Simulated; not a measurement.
# GeCs3F6, PBE with spin-orbit coupling: a self-consistent calculation at fixed positions

Program: an electronic-structure code (development build), plane waves with its own PAW datasets. The cell is a known structure type with other elements put in, then strained and with its atoms displaced. It was generated, and needn't be a real material.

## Input

Lengths are in Å, energies in eV and positions fractional. Keys for the starting density, mixing and convergence are left out.

```yaml
crystal:
  lattice:
    - [0.023265, 7.195319, -0.024162]
    - [6.607379, 0.023265, 0.021985]
    - [3.299719, 3.62644, -4.861449]
  atoms:
    - { symbol: Ge, position: [0.982882, 0.970156, 0.011505] }
    - { symbol: Cs, position: [0.520018, 0.52841, 0.004083] }
    - { symbol: F, position: [0.010302, 0.265665, 0.993814] }
    - { symbol: F, position: [0.27524, 0.017035, 0.022082] }
    - { symbol: F, position: [0.051918, 0.711455, 0.936629] }
    - { symbol: F, position: [0.734963, 0.013158, 0.951395] }
    - { symbol: F, position: [0.217014, 0.204047, 0.566392] }
    - { symbol: F, position: [0.741431, 0.739653, 0.48158] }
    - { symbol: Cs, position: [0.766859, 0.272886, 0.459194] }
    - { symbol: Cs, position: [0.268064, 0.733384, 0.509261] }
kpoints:
  mp_grid: { grid: [3, 4, 4], shift: [0.5, 0.5, 0.0] }
magnetization:
  noncollinear: true
  spin_orbit: true
scf:
  occupations: { method: gaussian, width: 0.1696 }
hamiltonian:
  pseudopotentials: { kind: paw_fr }
  xc: pbe
basis:
  ecutwfc: 420
```

## Result

- Free energy: -26177.5706 eV per cell, -2617.7571 eV per atom (its zero depends on the PAW datasets)
- Energy extrapolated to zero smearing: -26177.5334 eV per cell
- Valence electrons: 83
- k-points at the start of the run: 24
- Spin: spinor wavefunctions, with every site's spin moment under 0.01 μB

Electrons near each atom are the smooth valence density's integral over a sphere (radii in Å: Ge 1.40, Cs 1.40, F 0.96). The spheres may overlap, only waves up to 11 Å⁻¹ are summed, and the values aren't ionic charges.

| Atom | Electrons |
|---|---|
| Ge 1 | 12.97 |
| Cs 2 | 6.71 |
| F 3 | 6.70 |
| F 4 | 6.64 |
| F 5 | 6.71 |
| F 6 | 6.67 |
| F 7 | 6.66 |
| F 8 | 6.65 |
| Cs 9 | 6.70 |
| Cs 10 | 6.73 |

Long-wave Fourier components of the smooth valence density, as its integral over the cell times exp(-iG·r), in electrons:

| h k l | d, Å | Re | Im |
|---|---|---|---|
| 1 0 1 | 5.802 | 19.1 | 1.36 |
| 1 0 0 | 5.764 | 17.9 | -0.36 |
| 0 1 0 | 5.481 | 16.6 | 2.21 |
| 0 1 1 | 5.448 | 16.1 | 1.15 |
| 1 1 1 | 4.883 | 10.6 | 2.97 |
| 0 0 1 | 4.860 | 18.7 | 3.59 |
| 1 -1 0 | 4.850 | 13.7 | 0.68 |
| 2 0 1 | 3.598 | 35.2 | -1.55 |
| 1 -1 1 | 3.450 | 4.86 | 0.29 |
| 1 1 0 | 3.445 | 7.75 | -2.47 |
| 1 1 2 | 3.445 | -0.86 | -1.07 |
| 1 -1 -1 | 3.417 | 6.36 | 0.08 |
| 0 2 1 | 3.304 | 33.2 | -0.30 |
| 2 1 2 | 3.015 | -3.12 | 3.92 |

A later search on this cell and these settings reached a state 2.4 meV per atom lower, so the state above isn't the ground state.
